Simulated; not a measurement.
# H16Cl4N8Zn2Ga, a composed functional: a self-consistent calculation at fixed positions

Program: an electronic-structure code (development build), plane waves with its own PAW datasets. The cell is a crystal's, with a point defect. It was generated, and needn't be a real material.

## Input

Lengths are in Å, energies in eV and positions fractional. Keys for the starting density, mixing and convergence are left out.

```yaml
crystal:
  lattice:
    - [4.586787, 4.04036, 0.005014]
    - [3.471242, -4.049868, 4.061561]
    - [5.718254, -4.048924, -4.045231]
  atoms:
    - { symbol: H, position: [0.319043, 0.78177, 0.227511] }
    - { symbol: H, position: [0.335367, 0.263693, 0.740749] }
    - { symbol: H, position: [0.009171, 0.583196, 0.10198] }
    - { symbol: H, position: [0.009196, 0.094131, 0.606946] }
    - { symbol: H, position: [0.671352, 0.737536, 0.265072] }
    - { symbol: H, position: [0.671, 0.210817, 0.78036] }
    - { symbol: H, position: [0.999089, 0.929553, 0.3772] }
    - { symbol: H, position: [0.014655, 0.409098, 0.880139] }
    - { symbol: Cl, position: [0.296992, 0.635746, 0.652682] }
    - { symbol: Cl, position: [0.282729, 0.117897, 0.15995] }
    - { symbol: Cl, position: [0.722336, 0.875237, 0.844473] }
    - { symbol: Cl, position: [0.715282, 0.363139, 0.358295] }
    - { symbol: "N", position: [0.235651, 0.639009, 0.237541] }
    - { symbol: "N", position: [0.231237, 0.101464, 0.741253] }
    - { symbol: "N", position: [0.160225, 0.681882, 0.077887] }
    - { symbol: "N", position: [0.15494, 0.180762, 0.577741] }
    - { symbol: "N", position: [0.762925, 0.893079, 0.253236] }
    - { symbol: "N", position: [0.767867, 0.389996, 0.757117] }
    - { symbol: "N", position: [0.86585, 0.819842, 0.438441] }
    - { symbol: "N", position: [0.848057, 0.323595, 0.930709] }
    - { symbol: H, position: [0.394562, 0.534471, 0.199135] }
    - { symbol: H, position: [0.377939, 0.02762, 0.71455] }
    - { symbol: H, position: [0.257232, 0.634382, 0.987922] }
    - { symbol: H, position: [0.260058, 0.162588, 0.458186] }
    - { symbol: H, position: [0.623252, 0.970917, 0.314294] }
    - { symbol: H, position: [0.587463, 0.476533, 0.80649] }
    - { symbol: H, position: [0.727334, 0.850354, 0.536743] }
    - { symbol: H, position: [0.751182, 0.357449, 0.030828] }
    - { symbol: Zn, position: [0.008952, 0.009092, 0.992116] }
    - { symbol: Zn, position: [0.032767, 0.509095, 0.497171] }
    - { symbol: Ga, position: [0.420468, 0.528453, 0.435965] }
kpoints:
  mp_grid: { grid: [3, 3, 3], shift: [0.0, 0.5, 0.0] }
magnetization:
  spin_polarized: false
scf:
  occupations: { method: fermi_dirac }
  lower_state_search: "off"
hamiltonian:
  pseudopotentials: { kind: paw }
  xc: { exchange: { rpbe: 0.31, rpw86: 0.69 }, correlation: pbesol }
total_charge: 1
basis:
  ecutwfc: 420
```

## Result

- Free energy: -18253.8768 eV per cell, -588.8347 eV per atom (its zero depends on the PAW datasets)
- Energy extrapolated to zero smearing: -18253.8747 eV per cell
- Valence electrons: 120
- k-points at the start of the run: 14
- Spin: not polarised

Electrons near each atom are the smooth valence density's integral over a sphere (radii in Å: H 0.66, Cl 1.28, N 1.02, Zn 1.40, Ga 1.40). The spheres may overlap, only waves up to 11 Å⁻¹ are summed, and the values aren't ionic charges.

| Atom | Electrons |
|---|---|
| H 1 | 0.92 |
| H 2 | 0.67 |
| H 3 | 0.87 |
| H 4 | 1.01 |
| H 5 | 0.81 |
| H 6 | 0.65 |
| H 7 | 0.99 |
| H 8 | 0.85 |
| Cl 9 | 6.33 |
| Cl 10 | 6.20 |
| Cl 11 | 6.18 |
| Cl 12 | 6.27 |
| N 13 | 5.45 |
| N 14 | 5.33 |
| N 15 | 5.56 |
| N 16 | 5.51 |
| N 17 | 5.02 |
| N 18 | 4.97 |
| N 19 | 5.17 |
| N 20 | 5.36 |
| H 21 | 0.66 |
| H 22 | 0.90 |
| H 23 | 1.01 |
| H 24 | 0.82 |
| H 25 | 0.78 |
| H 26 | 0.60 |
| H 27 | 0.79 |
| H 28 | 0.98 |
| Zn 29 | 11.19 |
| Zn 30 | 11.37 |
| Ga 31 | 12.66 |

Long-wave Fourier components of the smooth valence density, as its integral over the cell times exp(-iG·r), in electrons:

| h k l | d, Å | Re | Im |
|---|---|---|---|
| 0 0 1 | 7.350 | -11.2 | -4.04 |
| 0 1 0 | 6.215 | -9.67 | 2.90 |
| 0 1 1 | 5.978 | 38.7 | 1.83 |
| 1 0 0 | 5.965 | 17.2 | -8.75 |
| 1 0 1 | 5.222 | 6.22 | 10.3 |
| 1 -1 0 | 4.514 | 7.60 | 7.73 |
| 1 1 1 | 4.426 | 21.7 | -11.0 |
| 1 0 -1 | 4.205 | 11.5 | 2.00 |
| 1 1 0 | 4.120 | 12.0 | 3.84 |
| 0 1 -1 | 4.055 | 15.9 | -6.41 |
| 1 -1 -1 | 4.045 | -1.43 | -5.60 |
| 0 1 2 | 3.860 | -8.60 | -6.22 |
| 0 0 2 | 3.675 | 12.0 | 7.82 |
| 1 -1 1 | 3.675 | 0.55 | -7.69 |

This state isn't known to be the ground state.
